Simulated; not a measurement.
# Tm2As4Cu2, PBE: a self-consistent calculation at fixed positions

Program: an electronic-structure code (development build), plane waves with its own PAW datasets. The cell is a slab in vacuum. It was generated, and needn't be a real material.

## Input

Lengths are in Å, energies in eV and positions fractional. Keys for the starting density, mixing and convergence are left out.

```yaml
crystal:
  lattice:
    - [3.89705, 0.0, 0.0]
    - [0.583703, -9.913087, 0.0]
    - [0.0, 0.0, 12.547471]
  atoms:
    - { symbol: Tm, position: [0.264531, 0.239803, 0.229159] }
    - { symbol: Tm, position: [0.758787, 0.755249, 0.080731] }
    - { symbol: As, position: [0.721398, 0.011952, 0.227229] }
    - { symbol: As, position: [0.275092, 0.012495, 0.078595] }
    - { symbol: As, position: [0.741154, 0.34408, 0.080102] }
    - { symbol: As, position: [0.243343, 0.668031, 0.232937] }
    - { symbol: Cu, position: [0.749365, 0.499016, 0.23847] }
    - { symbol: Cu, position: [0.257542, 0.51586, 0.077933] }
kpoints:
  mp_grid: { grid: [5, 2, 1], shift: [0.5, 0.5, 0.0] }
magnetization:
  spin_polarized: false
scf:
  occupations: { method: fermi_dirac }
  lower_state_search: "off"
hamiltonian:
  pseudopotentials: { kind: paw }
  xc: pbe
basis:
  ecutwfc: 420
```

## Result

- Free energy: -58498.2788 eV per cell, -7312.2849 eV per atom (its zero depends on the PAW datasets)
- Energy extrapolated to zero smearing: -58497.8990 eV per cell
- Valence electrons: 144
- k-points at the start of the run: 5
- Spin: not polarised

Electrons near each atom are the smooth valence density's integral over a sphere (radii in Å: Tm 1.40, As 1.40, Cu 1.40). The spheres may overlap, only waves up to 11 Å⁻¹ are summed, and the values aren't ionic charges.

| Atom | Electrons |
|---|---|
| Tm 1 | 20.89 |
| Tm 2 | 20.86 |
| As 3 | 13.93 |
| As 4 | 13.87 |
| As 5 | 13.97 |
| As 6 | 14.01 |
| Cu 7 | 18.40 |
| Cu 8 | 18.44 |

Long-wave Fourier components of the smooth valence density, as the integral over the cell of the density times exp(-iG·r), in electrons:

| h k l | d, Å | Re | Im |
|---|---|---|---|
| 0 0 1 | 12.547 | 69.6 | -103 |
| 0 1 0 | 9.913 | -21.2 | 0.13 |
| 0 1 1 | 7.778 | -14.6 | 22.2 |
| 0 1 -1 | 7.778 | -4.92 | -7.95 |
| 0 0 2 | 6.274 | -28.3 | -69.8 |
| 0 1 2 | 5.301 | 8.91 | 23.0 |
| 0 1 -2 | 5.301 | -1.53 | 5.15 |
| 0 2 0 | 4.957 | 8.89 | -7.39 |
| 0 2 1 | 4.610 | -6.62 | -0.97 |
| 0 2 -1 | 4.610 | 15.3 | 10.6 |
| 0 0 3 | 4.183 | -15.4 | -3.35 |
| 1 0 0 | 3.890 | -5.56 | 0.00 |
| 0 2 2 | 3.889 | 2.23 | 13.9 |
| 0 2 -2 | 3.889 | -3.21 | 20.1 |

This state isn't known to be the ground state. Spin polarisation was switched off, and a magnetic state may lie much lower.
